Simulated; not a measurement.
# Si3Ni5, r2SCAN: a self-consistent calculation at fixed positions

Program: an electronic-structure code (development build), plane waves with its own PAW datasets. The cell is a known structure type with other elements put in, at an estimated volume. It was generated, and needn't be a real material.

## Input

Lengths are in Å, energies in eV and positions fractional. Keys for the starting density, mixing and convergence are left out.

```yaml
crystal:
  lattice:
    - [3.652497, 3.259599, 0.0]
    - [3.652497, -3.259599, 0.0]
    - [0.0, 0.0, -3.657348]
  atoms:
    - { symbol: Si, position: [0.264, 0.264, 0.5] }
    - { symbol: Si, position: [0.736, 0.736, 0.5] }
    - { symbol: Si, position: [0.0, 0.0, 0.0] }
    - { symbol: Ni, position: [0.242, 0.758, 0.5] }
    - { symbol: Ni, position: [0.758, 0.242, 0.5] }
    - { symbol: Ni, position: [0.5, 0.5, 0.0] }
    - { symbol: Ni, position: [0.5, 0.0, 0.0] }
    - { symbol: Ni, position: [0.0, 0.5, 0.0] }
kpoints:
  mp_grid: { grid: [4, 4, 5], shift: [0.5, 0.5, 0.0] }
magnetization:
  spin_polarized: false
scf:
  occupations: { method: fermi_dirac }
  lower_state_search: "off"
hamiltonian:
  pseudopotentials: { kind: paw }
  xc: r2scan
basis:
  ecutwfc: 500
```

## Result

- Free energy: -31146.8851 eV per cell, -3893.3606 eV per atom (its zero depends on the PAW datasets)
- Energy extrapolated to zero smearing: -31146.8076 eV per cell
- Valence electrons: 102
- k-points at the start of the run: 18
- Spin: not polarised

Electrons near each atom are the smooth valence density's integral over a sphere (radii in Å: Si 1.40, Ni 1.38). The spheres may overlap, only waves up to 11 Å⁻¹ are summed, and the values aren't ionic charges.

| Atom | Electrons |
|---|---|
| Si 1 | 3.80 |
| Si 2 | 3.80 |
| Si 3 | 3.80 |
| Ni 4 | 18.25 |
| Ni 5 | 18.25 |
| Ni 6 | 18.15 |
| Ni 7 | 18.22 |
| Ni 8 | 18.22 |

Long-wave Fourier components of the smooth valence density, as its integral over the cell times exp(-iG·r), in electrons:

| h k l | d, Å | Re | Im |
|---|---|---|---|
| 0 1 0 | 4.864 | -12.5 | 0.00 |
| 1 0 0 | 4.864 | -12.5 | 0.00 |
| 0 0 1 | 3.657 | 13.2 | 0.00 |
| 1 1 0 | 3.652 | 13.3 | 0.00 |
| 1 -1 0 | 3.260 | -38.5 | 0.00 |
| 0 1 1 | 2.923 | -13.7 | 0.00 |
| 0 1 -1 | 2.923 | -13.7 | 0.00 |
| 1 0 1 | 2.923 | -13.7 | 0.00 |
| 1 0 -1 | 2.923 | -13.7 | 0.00 |
| 1 1 1 | 2.584 | -36.1 | 0.00 |
| 1 1 -1 | 2.584 | -36.1 | 0.00 |
| 1 -1 1 | 2.433 | 11.6 | 0.00 |
| 1 -1 -1 | 2.433 | 11.6 | 0.00 |
| 0 2 0 | 2.432 | 11.8 | 0.00 |

This state isn't known to be the ground state.
